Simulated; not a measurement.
# O8P2Cl2In4, PBE: a self-consistent calculation at fixed positions

Program: an electronic-structure code (development build), plane waves with its own PAW datasets. The cell is a known structure type with other elements put in, then strained and with its atoms displaced. It was generated, and needn't be a real material.

## Input

Lengths are in Å, energies in eV and positions fractional. Keys for the starting density, mixing and convergence are left out.

```yaml
crystal:
  lattice:
    - [-13.620154, 0.212083, -0.262017]
    - [0.091861, -0.03531, 4.574114]
    - [-0.022094, 4.272197, 2.254753]
  atoms:
    - { symbol: O, position: [0.840087, 0.270816, 0.610464] }
    - { symbol: O, position: [0.158087, 0.897296, 0.390277] }
    - { symbol: O, position: [0.658614, 0.293692, 0.614889] }
    - { symbol: O, position: [0.337471, 0.942502, 0.363163] }
    - { symbol: O, position: [0.753822, 0.932277, 0.08875] }
    - { symbol: O, position: [0.26499, 0.014171, 0.920853] }
    - { symbol: P, position: [0.752061, 0.048637, 0.750651] }
    - { symbol: P, position: [0.251149, 0.776041, 0.272141] }
    - { symbol: Cl, position: [9.0e-05, 0.503961, 0.021397] }
    - { symbol: Cl, position: [0.493715, 0.498906, 0.018004] }
    - { symbol: O, position: [0.752512, 0.797303, 0.641568] }
    - { symbol: O, position: [0.250941, 0.38849, 0.365412] }
    - { symbol: In, position: [0.889918, 0.82698, 0.389302] }
    - { symbol: In, position: [0.106915, 0.168983, 0.605192] }
    - { symbol: In, position: [0.616748, 0.816217, 0.373114] }
    - { symbol: In, position: [0.391384, 0.227939, 0.60641] }
kpoints:
  mp_grid: { grid: [2, 5, 4], shift: [0.0, 0.0, 0.5] }
magnetization:
  spin_polarized: false
scf:
  occupations: { method: fermi_dirac }
  lower_state_search: "off"
hamiltonian:
  pseudopotentials: { kind: paw }
  xc: pbe
basis:
  ecutwfc: 420
```

## Result

- Free energy: -30602.1327 eV per cell, -1912.6333 eV per atom (its zero depends on the PAW datasets)
- Energy extrapolated to zero smearing: -30602.0582 eV per cell
- Valence electrons: 124
- k-points at the start of the run: 20
- Spin: not polarised

Electrons near each atom are the smooth valence density's integral over a sphere (radii in Å: O 0.95, P 1.39, Cl 1.28, In 1.40). The spheres may overlap, only waves up to 11 Å⁻¹ are summed, and the values aren't ionic charges.

| Atom | Electrons |
|---|---|
| O 1 | 5.95 |
| O 2 | 5.83 |
| O 3 | 5.75 |
| O 4 | 5.86 |
| O 5 | 5.99 |
| O 6 | 5.88 |
| P 7 | 10.39 |
| P 8 | 9.02 |
| Cl 9 | 6.10 |
| Cl 10 | 6.09 |
| O 11 | 6.01 |
| O 12 | 5.81 |
| In 13 | 11.25 |
| In 14 | 11.31 |
| In 15 | 11.29 |
| In 16 | 11.27 |

Long-wave Fourier components of the smooth valence density, as its integral over the cell times exp(-iG·r), in electrons:

| h k l | d, Å | Re | Im |
|---|---|---|---|
| 1 0 0 | 13.607 | 0.21 | 0.39 |
| 2 0 0 | 6.804 | -19.8 | 1.93 |
| 3 0 0 | 4.536 | 2.32 | -1.61 |
| 0 0 1 | 4.288 | -32.6 | -2.94 |
| 1 0 1 | 4.127 | -5.88 | 0.29 |
| 0 1 0 | 4.058 | 21.4 | -0.79 |
| 1 0 -1 | 4.054 | 2.71 | -0.34 |
| 0 1 1 | 4.010 | 15.4 | 3.25 |
| 1 -1 0 | 3.942 | 19.0 | -2.40 |
| 1 -1 -1 | 3.867 | -18.5 | 2.67 |
| 1 1 0 | 3.837 | -13.1 | 1.03 |
| 1 1 1 | 3.826 | 10.6 | 3.82 |
| 2 0 1 | 3.679 | 7.71 | 1.16 |
| 2 0 -1 | 3.578 | 8.57 | 1.40 |

This state isn't known to be the ground state.
